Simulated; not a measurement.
# C4Cu2Hg, a composed functional: a self-consistent calculation at fixed positions

Program: an electronic-structure code (development build), plane waves with its own PAW datasets. The cell is a known structure type with other elements put in, at an estimated volume. It was generated, and needn't be a real material.

## Input

Lengths are in Å, energies in eV and positions fractional. Keys for the starting density, mixing and convergence are left out.

```yaml
crystal:
  lattice:
    - [0.0, 4.23598, 0.0]
    - [4.23598, 0.0, 0.0]
    - [2.11799, 2.11799, -4.256493]
  atoms:
    - { symbol: C, position: [0.4, 0.4, 0.74] }
    - { symbol: C, position: [0.6, 0.14, 0.26] }
    - { symbol: C, position: [0.86, 0.86, 0.74] }
    - { symbol: C, position: [0.14, 0.6, 0.26] }
    - { symbol: Cu, position: [0.75, 0.25, 0.5] }
    - { symbol: Cu, position: [0.25, 0.75, 0.5] }
    - { symbol: Hg, position: [0.0, 0.0, 0.0] }
kpoints:
  mp_grid: { grid: [3, 3, 3], shift: [0, 0, 0] }
magnetization:
  spin_polarized: false
scf:
  occupations: { method: fermi_dirac }
hamiltonian:
  pseudopotentials: { kind: paw }
  xc:
    exchange: pbe
    correlation: pbe
    exx: { coeff: 0.153, omega: 0.295 }
basis:
  ecutwfc: 420
```

## Result

The hybrid ran on the mesh above. Its free energy and density were then corrected to a 5×5×4 mesh, by adding the change that a PBE run showed between the two meshes.

- Free energy: -28046.8258 eV per cell, -4006.6894 eV per atom (its zero depends on the PAW datasets)
- Valence electrons: 74
- k-points at the start of the run: 6
- Spin: not polarised

Electrons near each atom are the smooth valence density's integral over a sphere (radii in Å: C 1.06, Cu 1.40, Hg 1.40). The spheres may overlap, only waves up to 11 Å⁻¹ are summed, and the values aren't ionic charges.

| Atom | Electrons |
|---|---|
| C 1 | 3.86 |
| C 2 | 3.86 |
| C 3 | 3.86 |
| C 4 | 3.86 |
| Cu 5 | 20.11 |
| Cu 6 | 20.11 |
| Hg 7 | 19.48 |

Long-wave Fourier components of the smooth valence density, as its integral over the cell times exp(-iG·r), in electrons:

| h k l | d, Å | Re | Im |
|---|---|---|---|
| 0 0 1 | 4.256 | -18.0 | 0.00 |
| 0 1 0 | 3.792 | 13.5 | 0.00 |
| 0 1 1 | 3.792 | 13.5 | 0.00 |
| 1 0 0 | 3.792 | 13.5 | 0.00 |
| 1 0 1 | 3.792 | 13.5 | 0.00 |
| 1 1 1 | 2.995 | -16.4 | 0.00 |
| 1 -1 0 | 2.995 | -16.4 | 0.00 |
| 1 1 0 | 2.450 | 36.1 | 6.80 |
| 1 1 2 | 2.450 | 36.1 | -6.81 |
| 1 -1 1 | 2.450 | 36.1 | 6.80 |
| 1 -1 -1 | 2.450 | 36.1 | -6.80 |
| 0 1 2 | 2.358 | 10.4 | 0.00 |
| 0 1 -1 | 2.358 | 10.4 | 0.00 |
| 1 0 2 | 2.358 | 10.4 | 0.00 |

This state isn't known to be the ground state.
